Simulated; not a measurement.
# C4Os2, r2SCAN: a self-consistent calculation at fixed positions

Program: an electronic-structure code (development build), plane waves with its own PAW datasets. The cell is a known structure type with other elements put in, at an estimated volume. It was generated, and needn't be a real material.

## Input

Lengths are in Å, energies in eV and positions fractional. Keys for the starting density, mixing and convergence are left out.

```yaml
crystal:
  lattice:
    - [4.47207753, 0.0, 0.0]
    - [0.0, 4.47207753, 0.0]
    - [0.0, 0.0, 3.16281411]
  atoms:
    - { symbol: C, position: [0.313, 0.313, 0.0] }
    - { symbol: C, position: [0.187, 0.813, 0.5] }
    - { symbol: C, position: [0.687, 0.687, 0.0] }
    - { symbol: C, position: [0.813, 0.187, 0.5] }
    - { symbol: Os, position: [0.0, 0.0, 0.0] }
    - { symbol: Os, position: [0.5, 0.5, 0.5] }
kpoints:
  mp_grid: { grid: [4, 4, 6], shift: [0.5, 0.5, 0.5] }
magnetization:
  spin_polarized: false
scf:
  occupations: { method: fermi_dirac }
  lower_state_search: "off"
hamiltonian:
  pseudopotentials: { kind: paw }
  xc: r2scan
basis:
  ecutwfc: 500
```

## Result

- Free energy: -23790.6250 eV per cell, -3965.1042 eV per atom (its zero depends on the PAW datasets)
- Energy extrapolated to zero smearing: -23790.5577 eV per cell
- Valence electrons: 48
- k-points at the start of the run: 9
- Spin: not polarised

Electrons near each atom are the smooth valence density's integral over a sphere (radii in Å: C 1.06, Os 1.40). The spheres may overlap, only waves up to 11 Å⁻¹ are summed, and the values aren't ionic charges.

| Atom | Electrons |
|---|---|
| C 1 | 3.98 |
| C 2 | 3.98 |
| C 3 | 3.98 |
| C 4 | 3.98 |
| Os 5 | 15.98 |
| Os 6 | 15.98 |

Long-wave Fourier components of the smooth valence density, as its integral over the cell times exp(-iG·r), in electrons:

| h k l | d, Å | Re | Im |
|---|---|---|---|
| 1 1 0 | 3.162 | 20.5 | 0.00 |
| 1 -1 0 | 3.162 | 20.5 | 0.00 |
| 0 1 1 | 2.582 | 12.3 | 0.00 |
| 0 1 -1 | 2.582 | 12.3 | 0.00 |
| 1 0 1 | 2.582 | 12.3 | 0.00 |
| 1 0 -1 | 2.582 | 12.3 | 0.00 |
| 1 1 1 | 2.236 | -5.08 | 0.00 |
| 1 1 -1 | 2.236 | -5.08 | 0.00 |
| 1 -1 1 | 2.236 | 5.08 | 0.00 |
| 1 -1 -1 | 2.236 | 5.08 | 0.00 |
| 0 2 0 | 2.236 | 8.08 | 0.00 |
| 2 0 0 | 2.236 | 8.08 | 0.00 |
| 1 2 0 | 2.000 | 3.10 | 0.00 |
| 1 -2 0 | 2.000 | -3.10 | 0.00 |

This state isn't known to be the ground state.
